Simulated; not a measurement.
# Sn4Pt4Pr2, r2SCAN: a self-consistent calculation at fixed positions

Program: an electronic-structure code (development build), plane waves with its own PAW datasets. The cell is a known structure type with other elements put in, at an estimated volume. It was generated, and needn't be a real material.

## Input

Lengths are in Å, energies in eV and positions fractional. Keys for the starting density, mixing and convergence are left out.

```yaml
crystal:
  lattice:
    - [4.54228583, 0.0, 0.0]
    - [0.0, 4.54228583, 0.0]
    - [0.0, 0.0, 10.29723539]
  atoms:
    - { symbol: Sn, position: [0.0, 0.0, 0.5] }
    - { symbol: Sn, position: [0.5, 0.5, 0.5] }
    - { symbol: Pt, position: [0.0, 0.0, 0.0] }
    - { symbol: Pt, position: [0.5, 0.5, 0.0] }
    - { symbol: Pt, position: [0.0, 0.5, 0.6337] }
    - { symbol: Pt, position: [0.5, 0.0, 0.3663] }
    - { symbol: Sn, position: [0.0, 0.5, 0.8739] }
    - { symbol: Sn, position: [0.5, 0.0, 0.1261] }
    - { symbol: Pr, position: [0.0, 0.5, 0.2451] }
    - { symbol: Pr, position: [0.5, 0.0, 0.7549] }
kpoints:
  mp_grid: { grid: [4, 4, 2], shift: [0.0, 0.0, 0.5] }
magnetization:
  spin_polarized: false
scf:
  occupations: { method: fermi_dirac }
  lower_state_search: standard
hamiltonian:
  pseudopotentials: { kind: paw }
  xc: r2scan
basis:
  ecutwfc: 500
```

## Result

- Free energy: -88205.0613 eV per cell, -8820.5061 eV per atom (its zero depends on the PAW datasets)
- Energy extrapolated to zero smearing: -88204.6925 eV per cell
- Valence electrons: 154
- k-points at the start of the run: 16 (the crystal's symmetry wasn't imposed)
- Spin: not polarised

Electrons near each atom are the smooth valence density's integral over a sphere (radii in Å: Sn 1.40, Pt 1.40, Pr 1.40). The spheres may overlap, only waves up to 11 Å⁻¹ are summed, and the values aren't ionic charges.

| Atom | Electrons |
|---|---|
| Sn 1 | 12.49 |
| Sn 2 | 12.49 |
| Pt 3 | 17.18 |
| Pt 4 | 17.18 |
| Pt 5 | 17.29 |
| Pt 6 | 17.29 |
| Sn 7 | 12.66 |
| Sn 8 | 12.66 |
| Pr 9 | 10.32 |
| Pr 10 | 10.32 |

Long-wave Fourier components of the smooth valence density, as its integral over the cell times exp(-iG·r), in electrons:

| h k l | d, Å | Re | Im |
|---|---|---|---|
| 0 0 1 | 10.297 | 4.32 | 0.00 |
| 0 0 2 | 5.149 | 30.4 | 0.00 |
| 0 1 1 | 4.156 | 0.00 | -19.2 |
| 0 1 -1 | 4.156 | 0.00 | 19.2 |
| 1 0 1 | 4.156 | 0.00 | 19.2 |
| 1 0 -1 | 4.156 | 0.00 | -19.2 |
| 0 0 3 | 3.432 | 11.8 | 0.00 |
| 0 1 2 | 3.406 | 0.00 | 6.93 |
| 0 1 -2 | 3.406 | 0.00 | -6.93 |
| 1 0 2 | 3.406 | 0.00 | -6.93 |
| 1 0 -2 | 3.406 | 0.00 | 6.93 |
| 1 1 0 | 3.212 | -12.0 | 0.00 |
| 1 -1 0 | 3.212 | -12.0 | 0.00 |
| 1 1 1 | 3.066 | 8.45 | 0.00 |

This state isn't known to be the ground state.
